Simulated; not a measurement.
# Ga2Sb, PBE: a self-consistent calculation at fixed positions

Program: an electronic-structure code (development build), plane waves with its own PAW datasets. The cell is a known structure type with other elements put in, at an estimated volume. It was generated, and needn't be a real material.

## Input

Lengths are in Å, energies in eV and positions fractional. Keys for the starting density, mixing and convergence are left out.

```yaml
crystal:
  lattice:
    - [3.931629, 0.0, 0.0]
    - [-1.965814, 3.404891, 0.0]
    - [0.0, 0.0, 4.491403]
  atoms:
    - { symbol: Ga, position: [0.3333, 0.6667, 0.5] }
    - { symbol: Ga, position: [0.6666, 0.3333, 0.5] }
    - { symbol: Sb, position: [0.0, 0.0, 0.0] }
kpoints:
  mp_grid: { grid: [5, 5, 4], shift: [0.0, 0.0, 0.0] }
magnetization:
  spin_polarized: false
scf:
  occupations: { method: fermi_dirac }
  lower_state_search: "off"
hamiltonian:
  pseudopotentials: { kind: paw }
  xc: pbe
basis:
  ecutwfc: 420
```

## Result

- Free energy: -14049.2478 eV per cell, -4683.0826 eV per atom (its zero depends on the PAW datasets)
- Energy extrapolated to zero smearing: -14049.2275 eV per cell
- Valence electrons: 41
- k-points at the start of the run: 27
- Spin: not polarised

Electrons near each atom are the smooth valence density's integral over a sphere (radii in Å: Ga 1.40, Sb 1.40). The spheres may overlap, only waves up to 11 Å⁻¹ are summed, and the values aren't ionic charges.

| Atom | Electrons |
|---|---|
| Ga 1 | 12.40 |
| Ga 2 | 12.40 |
| Sb 3 | 12.96 |

Long-wave Fourier components of the smooth valence density, as its integral over the cell times exp(-iG·r), in electrons:

| h k l | d, Å | Re | Im |
|---|---|---|---|
| 0 0 1 | 4.491 | -10.2 | 0.00 |
| 0 1 0 | 3.405 | 0.04 | 0.00 |
| 1 0 0 | 3.405 | 0.04 | 0.00 |
| 1 -1 0 | 3.405 | 0.04 | 0.00 |
| 0 1 1 | 2.713 | 16.6 | 0.00 |
| 0 1 -1 | 2.713 | 16.6 | 0.00 |
| 1 0 1 | 2.713 | 16.6 | 0.00 |
| 1 0 -1 | 2.713 | 16.6 | 0.00 |
| 1 -1 1 | 2.713 | 16.6 | 0.00 |
| 1 -1 -1 | 2.713 | 16.6 | 0.00 |
| 0 0 2 | 2.246 | 21.9 | 0.00 |
| 1 1 0 | 1.966 | 19.2 | 0.00 |
| 1 -2 0 | 1.966 | 19.2 | 0.00 |
| 2 -1 0 | 1.966 | 19.2 | 0.01 |

This state isn't known to be the ground state.
